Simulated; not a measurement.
# U2P2, LDA +U: a self-consistent calculation at fixed positions

Program: an electronic-structure code (development build), plane waves with its own PAW datasets. The cell is a known structure type with other elements put in, at an estimated volume. It was generated, and needn't be a real material.

## Input

Lengths are in Å, energies in eV and positions fractional. Keys for the starting density, mixing and convergence are left out.

```yaml
crystal:
  lattice:
    - [5.75021575, 2.87510788, 2.87510788]
    - [2.87510788, 5.75021575, 2.87510788]
    - [2.87510788, 2.87510788, 5.75021575]
  atoms:
    - { symbol: U, position: [0.0, 0.0, 0.0], spin: 3.0 }
    - { symbol: U, position: [0.5, 0.5, 0.5], spin: 3.0 }
    - { symbol: P, position: [0.25, 0.25, 0.25] }
    - { symbol: P, position: [0.75, 0.75, 0.75] }
kpoints:
  mp_grid: { grid: [5, 5, 5], shift: [0.0, 0.0, 0.0] }
magnetization:
  spin_polarized: true
scf:
  occupations: { method: gaussian, width: 0.0306 }
hamiltonian:
  pseudopotentials: { kind: paw }
  xc: lda
  hubbard:
    projectors: all-electron-ortho-atomic
    sites: [{ species: U, l: f, u_eff: 4.7 }]
basis:
  ecutwfc: 420
```

## Result

- Free energy: -28878.0221 eV per cell, -7219.5055 eV per atom (its zero depends on the PAW datasets)
- Energy extrapolated to zero smearing: -28878.0218 eV per cell
- Valence electrons: 38
- k-points at the start of the run: 63 (the crystal's symmetry wasn't imposed)
- Spin: collinear
- Total spin moment of the cell: about 5.8 μB

Electrons near each atom are the smooth valence density's integral over a sphere (radii in Å: U 1.40, P 1.39). The spheres may overlap, only waves up to 11 Å⁻¹ are summed, and the values aren't ionic charges. The spin moments are the program's own, from other spheres that don't overlap.

| Atom | Electrons | Spin moment, μB |
|---|---|---|
| U 1 | 10.93 | 2.53 |
| U 2 | 10.93 | 2.53 |
| P 3 | 4.70 | -0.07 |
| P 4 | 4.70 | -0.07 |

Long-wave Fourier components of the smooth valence density, as the integral over the cell of the density times exp(-iG·r), in electrons:

| h k l | d, Å | Re | Im |
|---|---|---|---|
| 2 2 2 | 3.320 | 8.40 | 0.00 |
| 0 1 1 | 3.320 | 8.38 | 0.00 |
| 1 0 1 | 3.320 | 8.38 | 0.00 |
| 1 1 0 | 3.320 | 8.38 | 0.00 |
| 1 1 2 | 2.875 | 13.7 | 0.00 |
| 1 2 1 | 2.875 | 13.7 | 0.00 |
| 2 1 1 | 2.875 | 13.7 | 0.00 |
| 2 3 3 | 2.033 | 5.21 | 0.00 |
| 3 2 3 | 2.033 | 5.21 | 0.00 |
| 3 3 2 | 2.033 | 5.21 | 0.00 |
| 0 1 -1 | 2.033 | 5.20 | 0.00 |
| 1 0 -1 | 2.033 | 5.20 | 0.00 |
| 1 -1 0 | 2.033 | 5.20 | 0.00 |
| 3 3 4 | 1.734 | 2.45 | 0.00 |

This state isn't known to be the ground state. An open f shell has many self-consistent states, and a run often ends in a higher one.
